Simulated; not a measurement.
# F2Re, r2SCAN: a self-consistent calculation at fixed positions

Program: an electronic-structure code (development build), plane waves with its own PAW datasets. The cell is a known structure type with other elements put in, then strained and with its atoms displaced. It was generated, and needn't be a real material.

## Input

Lengths are in Å, energies in eV and positions fractional. Keys for the starting density, mixing and convergence are left out.

```yaml
crystal:
  lattice:
    - [-0.009704, 2.528923, 2.463365]
    - [2.49875, -0.018062, 2.471723]
    - [2.519808, 2.558339, -0.03912]
  atoms:
    - { symbol: F, position: [0.337898, 0.322295, 0.21168] }
    - { symbol: F, position: [0.72946, 0.792137, 0.770175] }
    - { symbol: Re, position: [0.951657, 0.018999, 0.009211] }
kpoints:
  mp_grid: { grid: [6, 6, 6], shift: [0.5, 0.0, 0.0] }
magnetization:
  spin_polarized: false
scf:
  occupations: { method: fermi_dirac, width: 0.1238 }
  lower_state_search: "off"
hamiltonian:
  pseudopotentials: { kind: paw }
  xc: r2scan
basis:
  ecutwfc: 500
```

## Result

- Free energy: -12493.7604 eV per cell, -4164.5868 eV per atom (its zero depends on the PAW datasets)
- Energy extrapolated to zero smearing: -12493.6927 eV per cell
- Valence electrons: 29
- k-points at the start of the run: 108
- Spin: not polarised

Electrons near each atom are the smooth valence density's integral over a sphere (radii in Å: F 0.96, Re 1.40). The spheres may overlap, only waves up to 11 Å⁻¹ are summed, and the values aren't ionic charges.

| Atom | Electrons |
|---|---|
| F 1 | 6.93 |
| F 2 | 6.83 |
| Re 3 | 14.06 |

Long-wave Fourier components of the smooth valence density, as its integral over the cell times exp(-iG·r), in electrons:

| h k l | d, Å | Re | Im |
|---|---|---|---|
| 0 0 1 | 2.942 | 9.95 | -0.36 |
| 0 1 0 | 2.909 | 6.98 | -0.59 |
| 1 0 0 | 2.896 | 4.15 | 3.16 |
| 1 1 1 | 2.881 | 10.1 | -0.24 |
| 1 0 1 | 2.552 | -2.81 | 3.21 |
| 0 1 1 | 2.514 | -2.46 | 1.67 |
| 1 1 0 | 2.487 | -0.80 | 5.97 |
| 0 1 -1 | 1.798 | 9.87 | -2.98 |
| 1 1 2 | 1.795 | 9.97 | -2.87 |
| 1 -1 0 | 1.787 | 10.1 | 2.52 |
| 1 0 -1 | 1.779 | 9.18 | -0.35 |
| 2 1 1 | 1.765 | 7.51 | -2.31 |
| 1 2 1 | 1.757 | 7.67 | -4.93 |
| 1 0 2 | 1.545 | 2.37 | 0.52 |

This state isn't known to be the ground state.
